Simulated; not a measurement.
# Si4Ru2Pr2, r2SCAN +U: a self-consistent calculation at fixed positions

Program: an electronic-structure code (development build), plane waves with its own PAW datasets. The cell is a slab in vacuum. It was generated, and needn't be a real material.

## Input

Lengths are in Å, energies in eV and positions fractional. Keys for the starting density, mixing and convergence are left out.

```yaml
crystal:
  lattice:
    - [4.193535, 0.0, 0.0]
    - [-0.096461, -4.57922, 0.0]
    - [0.0, 0.0, 18.929964]
  atoms:
    - { symbol: Si, position: [0.317989, 0.806162, 0.282414] }
    - { symbol: Si, position: [0.765315, 0.750193, 0.211487] }
    - { symbol: Ru, position: [0.215523, 0.786835, 0.403552] }
    - { symbol: Ru, position: [0.739782, 0.768679, 0.082071] }
    - { symbol: Pr, position: [0.30224, 0.239749, 0.172976] }
    - { symbol: Pr, position: [0.745074, 0.324075, 0.324717] }
    - { symbol: Si, position: [0.186344, 0.634043, 0.026183] }
    - { symbol: Si, position: [0.821156, 0.360601, 0.027159] }
kpoints:
  mp_grid: { grid: [4, 4, 1], shift: [0.0, 0.5, 0.0] }
magnetization:
  spin_polarized: false
scf:
  occupations: { method: fermi_dirac }
hamiltonian:
  pseudopotentials: { kind: paw }
  xc: r2scan
  hubbard:
    projectors: all-electron-ortho-atomic
    sites:
      - { species: Pr, l: f, u_eff: 5.82 }
      - { species: Ru, l: d, u_eff: 3.95 }
basis:
  ecutwfc: 500
```

## Result

- Free energy: -28220.3561 eV per cell, -3527.5445 eV per atom (its zero depends on the PAW datasets)
- Energy extrapolated to zero smearing: -28220.2686 eV per cell
- Valence electrons: 74
- k-points at the start of the run: 8
- Spin: not polarised

Electrons near each atom are the smooth valence density's integral over a sphere (radii in Å: Si 1.40, Ru 1.40, Pr 1.40). The spheres may overlap, only waves up to 11 Å⁻¹ are summed, and the values aren't ionic charges.

| Atom | Electrons |
|---|---|
| Si 1 | 3.63 |
| Si 2 | 3.53 |
| Ru 3 | 14.92 |
| Ru 4 | 15.52 |
| Pr 5 | 10.36 |
| Pr 6 | 10.35 |
| Si 7 | 3.71 |
| Si 8 | 3.78 |

Eigenvalues of the Hubbard occupation matrices (for one spin):

- Ru 3 4d: 0.17 0.81 0.91 0.92 0.96
- Ru 4 4d: 0.67 0.76 0.78 0.81 0.85
- Pr 5 4f: 0.00 0.00 0.00 0.01 0.01 0.01 0.99
- Pr 6 4f: 0.00 0.00 0.00 0.01 0.01 0.01 0.99

Long-wave Fourier components of the smooth valence density, as the integral over the cell of the density times exp(-iG·r), in electrons:

| h k l | d, Å | Re | Im |
|---|---|---|---|
| 0 0 1 | 18.930 | 8.74 | -48.1 |
| 0 0 2 | 9.465 | -0.24 | -1.60 |
| 0 0 3 | 6.310 | 8.81 | -23.1 |
| 0 0 4 | 4.732 | -14.9 | -6.06 |
| 0 1 0 | 4.579 | -1.10 | 13.4 |
| 0 1 1 | 4.451 | 1.23 | 0.68 |
| 0 1 -1 | 4.451 | -5.48 | 0.13 |
| 1 0 0 | 4.193 | 0.02 | 0.88 |
| 0 1 2 | 4.122 | -1.00 | 14.7 |
| 0 1 -2 | 4.122 | 1.73 | 16.0 |
| 1 0 1 | 4.093 | -2.14 | 15.9 |
| 1 0 -1 | 4.093 | -1.71 | 12.4 |
| 1 0 2 | 3.833 | 14.7 | 5.38 |
| 1 0 -2 | 3.833 | -6.60 | -2.28 |

This state isn't known to be the ground state. Spin polarisation was switched off, and a magnetic state may lie much lower.
